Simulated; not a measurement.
# Sb4Nd4Pd4, PBE: a self-consistent calculation at fixed positions

Program: an electronic-structure code (development build), plane waves with its own PAW datasets. The cell is a known structure type with other elements put in, then strained and with its atoms displaced. It was generated, and needn't be a real material.

## Input

Lengths are in Å, energies in eV and positions fractional. Keys for the starting density, mixing and convergence are left out.

```yaml
crystal:
  lattice:
    - [7.294846, -0.362024, 0.228276]
    - [-0.22866, 4.641388, -0.046354]
    - [0.247089, -0.079438, 7.96517]
  atoms:
    - { symbol: Sb, position: [0.296321, 0.245035, 0.356459] }
    - { symbol: Sb, position: [0.208733, 0.715684, 0.919326] }
    - { symbol: Sb, position: [0.791726, 0.22766, 0.103116] }
    - { symbol: Sb, position: [0.66667, 0.696343, 0.587606] }
    - { symbol: Nd, position: [0.999042, 0.244588, 0.665068] }
    - { symbol: Nd, position: [0.557148, 0.6965, 0.181734] }
    - { symbol: Nd, position: [0.47475, 0.244456, 0.786539] }
    - { symbol: Nd, position: [0.993645, 0.781319, 0.29459] }
    - { symbol: Pd, position: [0.215056, 0.186156, 0.067177] }
    - { symbol: Pd, position: [0.27474, 0.822907, 0.581606] }
    - { symbol: Pd, position: [0.692049, 0.227416, 0.427453] }
    - { symbol: Pd, position: [0.817133, 0.685784, 0.91235] }
kpoints:
  mp_grid: { grid: [3, 4, 3], shift: [0.0, 0.0, 0.0] }
magnetization:
  spin_polarized: false
scf:
  occupations: { method: fermi_dirac }
  lower_state_search: "off"
hamiltonian:
  pseudopotentials: { kind: paw }
  xc: pbe
basis:
  ecutwfc: 420
```

## Result

- Free energy: -83156.3693 eV per cell, -6929.6974 eV per atom (its zero depends on the PAW datasets)
- Energy extrapolated to zero smearing: -83155.1786 eV per cell
- Valence electrons: 188
- k-points at the start of the run: 19
- Spin: not polarised

Electrons near each atom are the smooth valence density's integral over a sphere (radii in Å: Sb 1.40, Nd 1.40, Pd 1.40). The spheres may overlap, only waves up to 11 Å⁻¹ are summed, and the values aren't ionic charges.

| Atom | Electrons |
|---|---|
| Sb 1 | 13.39 |
| Sb 2 | 13.36 |
| Sb 3 | 13.37 |
| Sb 4 | 13.35 |
| Nd 5 | 11.54 |
| Nd 6 | 11.69 |
| Nd 7 | 11.65 |
| Nd 8 | 11.63 |
| Pd 9 | 17.62 |
| Pd 10 | 17.35 |
| Pd 11 | 17.48 |
| Pd 12 | 17.37 |

Long-wave Fourier components of the smooth valence density, as its integral over the cell times exp(-iG·r), in electrons:

| h k l | d, Å | Re | Im |
|---|---|---|---|
| 0 0 1 | 7.953 | 0.92 | -2.91 |
| 1 0 0 | 7.258 | -0.84 | -0.31 |
| 1 0 1 | 5.531 | 17.5 | -3.03 |
| 1 0 -1 | 5.206 | 9.67 | -3.17 |
| 0 1 0 | 4.624 | 3.61 | -2.91 |
| 1 -1 0 | 4.085 | 5.68 | -19.7 |
| 0 1 -1 | 4.024 | 11.3 | 8.67 |
| 0 0 2 | 3.976 | 17.2 | -5.06 |
| 0 1 1 | 3.971 | -24.5 | -2.68 |
| 1 1 0 | 3.738 | 1.00 | -10.9 |
| 1 -1 1 | 3.706 | 15.9 | -10.8 |
| 2 0 0 | 3.629 | -45.0 | -5.77 |
| 1 0 2 | 3.580 | -1.18 | 1.89 |
| 1 -1 -1 | 3.565 | 9.96 | 5.70 |

This state isn't known to be the ground state.
